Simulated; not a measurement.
# Tb4Zn8, PBE: a self-consistent calculation at fixed positions

Program: an electronic-structure code (development build), plane waves with its own PAW datasets. The cell is strained, with displaced atoms. It was generated, and needn't be a real material.

## Input

Lengths are in Å, energies in eV and positions fractional. Keys for the starting density, mixing and convergence are left out.

```yaml
crystal:
  lattice:
    - [2.225899, 3.595192, 3.692381]
    - [4.446454, -7.292368, 0.099062]
    - [2.306721, 3.75137, -3.887046]
  atoms:
    - { symbol: Tb, position: [0.15747, 0.368585, 0.099217] }
    - { symbol: Tb, position: [0.658775, 0.88863, 0.597917] }
    - { symbol: Tb, position: [0.347931, 0.13608, 0.402642] }
    - { symbol: Tb, position: [0.823842, 0.633932, 0.877374] }
    - { symbol: Zn, position: [0.681922, 0.483777, 0.378515] }
    - { symbol: Zn, position: [0.156579, 0.967822, 0.867098] }
    - { symbol: Zn, position: [0.888072, 0.283561, 0.560058] }
    - { symbol: Zn, position: [0.403626, 0.765728, 0.049775] }
    - { symbol: Zn, position: [0.829298, 0.025644, 0.148396] }
    - { symbol: Zn, position: [0.326319, 0.524713, 0.638741] }
    - { symbol: Zn, position: [0.608154, 0.229354, 0.922781] }
    - { symbol: Zn, position: [0.091455, 0.731196, 0.444747] }
kpoints:
  mp_grid: { grid: [4, 3, 3], shift: [0.5, 0.5, 0.0] }
magnetization:
  spin_polarized: false
scf:
  occupations: { method: fermi_dirac }
  lower_state_search: "off"
hamiltonian:
  pseudopotentials: { kind: paw }
  xc: pbe
basis:
  ecutwfc: 420
```

## Result

- Free energy: -66311.1998 eV per cell, -5525.9333 eV per atom (its zero depends on the PAW datasets)
- Energy extrapolated to zero smearing: -66309.5374 eV per cell
- Valence electrons: 172
- k-points at the start of the run: 18
- Spin: not polarised

Electrons near each atom are the smooth valence density's integral over a sphere (radii in Å: Tb 1.40, Zn 1.40). The spheres may overlap, only waves up to 11 Å⁻¹ are summed, and the values aren't ionic charges.

| Atom | Electrons |
|---|---|
| Tb 1 | 16.86 |
| Tb 2 | 16.89 |
| Tb 3 | 16.87 |
| Tb 4 | 16.91 |
| Zn 5 | 11.39 |
| Zn 6 | 11.39 |
| Zn 7 | 11.36 |
| Zn 8 | 11.30 |
| Zn 9 | 11.40 |
| Zn 10 | 11.41 |
| Zn 11 | 11.28 |
| Zn 12 | 11.31 |

Long-wave Fourier components of the smooth valence density, as the integral over the cell of the density times exp(-iG·r), in electrons:

| h k l | d, Å | Re | Im |
|---|---|---|---|
| 0 1 0 | 7.613 | 0.03 | -0.46 |
| 0 0 1 | 5.505 | -3.12 | 3.98 |
| 0 1 -1 | 5.371 | 15.6 | 2.68 |
| 1 0 0 | 5.293 | -0.28 | 3.77 |
| 1 -1 0 | 5.158 | -0.09 | 0.22 |
| 1 -1 1 | 4.305 | 5.87 | 3.39 |
| 0 1 1 | 3.897 | -14.9 | -0.44 |
| 1 0 1 | 3.845 | -5.04 | -3.99 |
| 1 1 0 | 3.826 | -11.9 | 1.51 |
| 0 2 0 | 3.807 | -2.54 | 0.82 |
| 1 0 -1 | 3.787 | 18.2 | -1.29 |
| 0 2 -1 | 3.757 | -3.61 | 0.40 |
| 1 -2 0 | 3.676 | -1.34 | -1.48 |
| 1 -2 1 | 3.657 | 12.3 | -6.02 |

This state isn't known to be the ground state. Spin polarisation was switched off, and a magnetic state may lie much lower.
